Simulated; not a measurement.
# Lu2Hf3TeO5, PBE: a self-consistent calculation at fixed positions

Program: an electronic-structure code (development build), plane waves with its own PAW datasets. The cell is a known structure type with other elements put in, at an estimated volume. It was generated, and needn't be a real material.

## Input

Lengths are in Å, energies in eV and positions fractional. Keys for the starting density, mixing and convergence are left out.

```yaml
crystal:
  lattice:
    - [4.060435, 0.0, 0.0]
    - [0.0, 4.060435, 0.0]
    - [0.0, 0.0, 10.947859]
  atoms:
    - { symbol: Lu, position: [0.5, 0.5, 0.17758] }
    - { symbol: Lu, position: [0.5, 0.5, 0.82242] }
    - { symbol: Hf, position: [0.0, 0.0, 0.0] }
    - { symbol: Hf, position: [0.0, 0.0, 0.33754] }
    - { symbol: Hf, position: [0.0, 0.0, 0.66246] }
    - { symbol: Te, position: [0.5, 0.5, 0.5] }
    - { symbol: O, position: [0.0, 0.5, 0.2001] }
    - { symbol: O, position: [0.5, 0.0, 0.2001] }
    - { symbol: O, position: [0.0, 0.5, 0.7999] }
    - { symbol: O, position: [0.5, 0.0, 0.7999] }
    - { symbol: O, position: [0.5, 0.5, 0.0] }
kpoints:
  mp_grid: { grid: [5, 5, 2], shift: [0.5, 0.5, 0.0] }
magnetization:
  spin_polarized: false
scf:
  occupations: { method: fermi_dirac, width: 0.0268 }
  lower_state_search: "off"
hamiltonian:
  pseudopotentials: { kind: paw }
  xc: pbe
basis:
  ecutwfc: 420
```

## Result

- Free energy: -86450.1570 eV per cell, -7859.1052 eV per atom (its zero depends on the PAW datasets)
- Energy extrapolated to zero smearing: -86450.1381 eV per cell
- Valence electrons: 174
- k-points at the start of the run: 12
- Spin: not polarised

Electrons near each atom are the smooth valence density's integral over a sphere (radii in Å: Lu 1.40, Hf 1.40, Te 1.40, O 0.95). The spheres may overlap, only waves up to 11 Å⁻¹ are summed, and the values aren't ionic charges.

| Atom | Electrons |
|---|---|
| Lu 1 | 23.94 |
| Lu 2 | 23.94 |
| Hf 3 | 23.61 |
| Hf 4 | 23.66 |
| Hf 5 | 23.66 |
| Te 6 | 14.05 |
| O 7 | 5.74 |
| O 8 | 5.74 |
| O 9 | 5.74 |
| O 10 | 5.74 |
| O 11 | 5.78 |

Long-wave Fourier components of the smooth valence density, as its integral over the cell times exp(-iG·r), in electrons:

| h k l | d, Å | Re | Im |
|---|---|---|---|
| 0 0 1 | 10.948 | 17.9 | 0.00 |
| 0 0 2 | 5.474 | -23.7 | 0.00 |
| 0 1 0 | 4.060 | 4.27 | 0.00 |
| 1 0 0 | 4.060 | 4.27 | 0.00 |
| 0 1 1 | 3.807 | -11.9 | 0.00 |
| 0 1 -1 | 3.807 | -11.9 | 0.00 |
| 1 0 1 | 3.807 | -11.9 | 0.00 |
| 1 0 -1 | 3.807 | -11.9 | 0.00 |
| 0 0 3 | 3.649 | -1.79 | 0.00 |
| 0 1 2 | 3.261 | 9.22 | 0.00 |
| 0 1 -2 | 3.261 | 9.22 | 0.00 |
| 1 0 2 | 3.261 | 9.22 | 0.00 |
| 1 0 -2 | 3.261 | 9.22 | 0.00 |
| 1 1 0 | 2.871 | 80.1 | 0.00 |

This state isn't known to be the ground state.
